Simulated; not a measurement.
# La3Mg3Tl3, LDA: a self-consistent calculation at fixed positions

Program: an electronic-structure code (development build), plane waves with its own PAW datasets. The cell is strained, with displaced atoms. It was generated, and needn't be a real material.

## Input

Lengths are in Å, energies in eV and positions fractional. Keys for the starting density, mixing and convergence are left out.

```yaml
crystal:
  lattice:
    - [8.051327, 0.16631, 0.052658]
    - [-3.881635, 6.929219, 0.002126]
    - [0.032205, 0.020095, 4.867636]
  atoms:
    - { symbol: La, position: [0.410264, 0.016207, 0.010502] }
    - { symbol: La, position: [0.58417, 0.591022, 0.971108] }
    - { symbol: La, position: [0.998862, 0.443685, 0.99016] }
    - { symbol: Mg, position: [0.760213, 0.996083, 0.554368] }
    - { symbol: Mg, position: [0.263615, 0.265741, 0.517449] }
    - { symbol: Mg, position: [0.989943, 0.733896, 0.518154] }
    - { symbol: Tl, position: [0.000878, 0.984427, 0.962814] }
    - { symbol: Tl, position: [0.636171, 0.303661, 0.513707] }
    - { symbol: Tl, position: [0.312215, 0.663004, 0.509472] }
kpoints:
  mp_grid: { grid: [3, 3, 4], shift: [0.5, 0.5, 0.0] }
magnetization:
  spin_polarized: false
scf:
  occupations: { method: cold, width: 0.2634 }
  lower_state_search: "off"
hamiltonian:
  pseudopotentials: { kind: paw }
  xc: lda
basis:
  ecutwfc: 420
```

## Result

- Free energy: -57375.6475 eV per cell, -6375.0719 eV per atom (its zero depends on the PAW datasets)
- Energy extrapolated to zero smearing: -57375.6795 eV per cell
- Valence electrons: 102
- k-points at the start of the run: 19
- Spin: not polarised

Electrons near each atom are the smooth valence density's integral over a sphere (radii in Å: La 1.40, Mg 1.40, Tl 1.40). The spheres may overlap, only waves up to 11 Å⁻¹ are summed, and the values aren't ionic charges.

| Atom | Electrons |
|---|---|
| La 1 | 8.16 |
| La 2 | 8.14 |
| La 3 | 8.14 |
| Mg 4 | 8.83 |
| Mg 5 | 8.86 |
| Mg 6 | 8.90 |
| Tl 7 | 11.42 |
| Tl 8 | 11.46 |
| Tl 9 | 11.44 |

Long-wave Fourier components of the smooth valence density, as its integral over the cell times exp(-iG·r), in electrons:

| h k l | d, Å | Re | Im |
|---|---|---|---|
| 1 0 0 | 7.105 | 2.19 | -1.62 |
| 0 1 0 | 7.008 | 2.00 | 1.16 |
| 1 -1 0 | 6.857 | 2.10 | -3.88 |
| 0 0 1 | 4.867 | -13.9 | 9.84 |
| 1 1 0 | 4.114 | 9.46 | 12.8 |
| 1 0 1 | 4.044 | 3.58 | 3.34 |
| 2 -1 0 | 4.023 | 9.52 | -1.39 |
| 0 1 1 | 4.012 | 5.38 | 4.31 |
| 1 0 -1 | 3.987 | 8.86 | -0.95 |
| 0 1 -1 | 3.983 | 6.41 | -0.44 |
| 1 -1 1 | 3.982 | 4.05 | 2.05 |
| 1 -2 0 | 3.970 | 14.2 | 3.03 |
| 1 -1 -1 | 3.956 | 7.43 | -4.86 |
| 2 0 0 | 3.553 | 3.41 | 1.02 |

This state isn't known to be the ground state.
